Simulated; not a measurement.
# Ag3Ge3Se3, PBE: a self-consistent calculation at fixed positions

Program: an electronic-structure code (development build), plane waves with its own PAW datasets. The cell is a known structure type with other elements put in, at an estimated volume. It was generated, and needn't be a real material.

## Input

Lengths are in Å, energies in eV and positions fractional. Keys for the starting density, mixing and convergence are left out.

```yaml
crystal:
  lattice:
    - [7.059433, 0.0, 0.0]
    - [-3.529717, 6.113651, 0.0]
    - [0.0, 0.0, 4.193703]
  atoms:
    - { symbol: Ag, position: [0.25, 0.0, 0.0] }
    - { symbol: Ag, position: [0.75, 0.75, 0.0] }
    - { symbol: Ag, position: [0.0, 0.25, 0.0] }
    - { symbol: Ge, position: [0.3333, 0.6667, 0.0] }
    - { symbol: Ge, position: [0.6667, 0.3333, 0.0] }
    - { symbol: Ge, position: [0.0, 0.0, 0.5] }
    - { symbol: Se, position: [0.587, 0.0, 0.5] }
    - { symbol: Se, position: [0.413, 0.413, 0.5] }
    - { symbol: Se, position: [0.0, 0.587, 0.5] }
kpoints:
  mp_grid: { grid: [3, 3, 4], shift: [0.0, 0.0, 0.0] }
magnetization:
  spin_polarized: false
scf:
  occupations: { method: fermi_dirac }
  lower_state_search: "off"
hamiltonian:
  pseudopotentials: { kind: paw }
  xc: pbe
basis:
  ecutwfc: 420
```

## Result

- Free energy: -52061.9878 eV per cell, -5784.6653 eV per atom (its zero depends on the PAW datasets)
- Energy extrapolated to zero smearing: -52061.9407 eV per cell
- Valence electrons: 147
- k-points at the start of the run: 12
- Spin: not polarised

Electrons near each atom are the smooth valence density's integral over a sphere (radii in Å: Ag 1.40, Ge 1.40, Se 1.40). The spheres may overlap, only waves up to 11 Å⁻¹ are summed, and the values aren't ionic charges.

| Atom | Electrons |
|---|---|
| Ag 1 | 18.04 |
| Ag 2 | 18.04 |
| Ag 3 | 18.04 |
| Ge 4 | 12.59 |
| Ge 5 | 12.59 |
| Ge 6 | 12.70 |
| Se 7 | 14.81 |
| Se 8 | 14.81 |
| Se 9 | 14.81 |

Long-wave Fourier components of the smooth valence density, as its integral over the cell times exp(-iG·r), in electrons:

| h k l | d, Å | Re | Im |
|---|---|---|---|
| 0 1 0 | 6.114 | 6.81 | 0.00 |
| 1 0 0 | 6.114 | 6.81 | 0.00 |
| 1 -1 0 | 6.114 | 6.80 | 0.00 |
| 0 0 1 | 4.194 | 18.0 | 0.00 |
| 1 1 0 | 3.530 | 2.43 | -4.90 |
| 1 -2 0 | 3.530 | 2.43 | -4.90 |
| 2 -1 0 | 3.530 | 2.43 | 4.90 |
| 0 1 1 | 3.458 | 1.55 | 0.00 |
| 0 1 -1 | 3.458 | 1.55 | 0.00 |
| 1 0 1 | 3.458 | 1.55 | 0.00 |
| 1 0 -1 | 3.458 | 1.55 | 0.00 |
| 1 -1 1 | 3.458 | 1.53 | 0.00 |
| 1 -1 -1 | 3.458 | 1.53 | 0.00 |
| 0 2 0 | 3.057 | 8.34 | 0.00 |

This state isn't known to be the ground state.
